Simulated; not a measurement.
# Cu2P2Na4, PBEsol: a self-consistent calculation at fixed positions

Program: an electronic-structure code (development build), plane waves with its own PAW datasets. The cell is strained, with displaced atoms. It was generated, and needn't be a real material.

## Input

Lengths are in Å, energies in eV and positions fractional. Keys for the starting density, mixing and convergence are left out.

```yaml
crystal:
  lattice:
    - [4.351915, 3.399982, -0.023675]
    - [4.331308, -3.374386, -0.050247]
    - [0.045188, -0.020177, -5.053373]
  atoms:
    - { symbol: Cu, position: [0.493504, 0.515279, 0.987827] }
    - { symbol: Cu, position: [0.509389, 0.496028, 0.504682] }
    - { symbol: P, position: [0.238407, 0.766925, 0.778626] }
    - { symbol: P, position: [0.786936, 0.230982, 0.261018] }
    - { symbol: Na, position: [0.721013, 0.97185, 0.731374] }
    - { symbol: Na, position: [0.325743, 0.028179, 0.234432] }
    - { symbol: Na, position: [0.958484, 0.688155, 0.250033] }
    - { symbol: Na, position: [0.05489, 0.294428, 0.739379] }
kpoints:
  mp_grid: { grid: [4, 4, 4], shift: [0.0, 0.0, 0.5] }
magnetization:
  spin_polarized: false
scf:
  occupations: { method: fermi_dirac }
  lower_state_search: "off"
hamiltonian:
  pseudopotentials: { kind: paw }
  xc: pbesol
basis:
  ecutwfc: 420
```

## Result

- Free energy: -20563.4499 eV per cell, -2570.4312 eV per atom (its zero depends on the PAW datasets)
- Energy extrapolated to zero smearing: -20563.4493 eV per cell
- Valence electrons: 84
- k-points at the start of the run: 32
- Spin: not polarised

Electrons near each atom are the smooth valence density's integral over a sphere (radii in Å: Cu 1.40, P 1.39, Na 1.40). The spheres may overlap, only waves up to 11 Å⁻¹ are summed, and the values aren't ionic charges.

| Atom | Electrons |
|---|---|
| Cu 1 | 18.92 |
| Cu 2 | 18.74 |
| P 3 | 4.86 |
| P 4 | 4.58 |
| Na 5 | 8.36 |
| Na 6 | 8.36 |
| Na 7 | 8.38 |
| Na 8 | 8.38 |

Long-wave Fourier components of the smooth valence density, as the integral over the cell of the density times exp(-iG·r), in electrons:

| h k l | d, Å | Re | Im |
|---|---|---|---|
| 1 0 0 | 5.357 | -23.4 | 0.34 |
| 0 1 0 | 5.325 | -23.2 | 0.94 |
| 0 0 1 | 5.053 | -0.32 | 1.72 |
| 1 1 0 | 4.341 | 23.4 | -0.99 |
| 0 1 1 | 3.697 | 5.81 | 1.80 |
| 1 0 1 | 3.684 | -4.50 | -3.85 |
| 1 0 -1 | 3.667 | 3.33 | -3.22 |
| 0 1 -1 | 3.635 | -5.63 | 3.73 |
| 1 -1 0 | 3.387 | 23.3 | 1.57 |
| 1 1 1 | 3.321 | -0.56 | 2.29 |
| 1 1 -1 | 3.265 | 1.18 | -4.73 |
| 1 -1 -1 | 2.824 | 24.2 | -3.30 |
| 1 -1 1 | 2.803 | -25.2 | 5.81 |
| 2 0 0 | 2.678 | 25.7 | 1.94 |

This state isn't known to be the ground state.
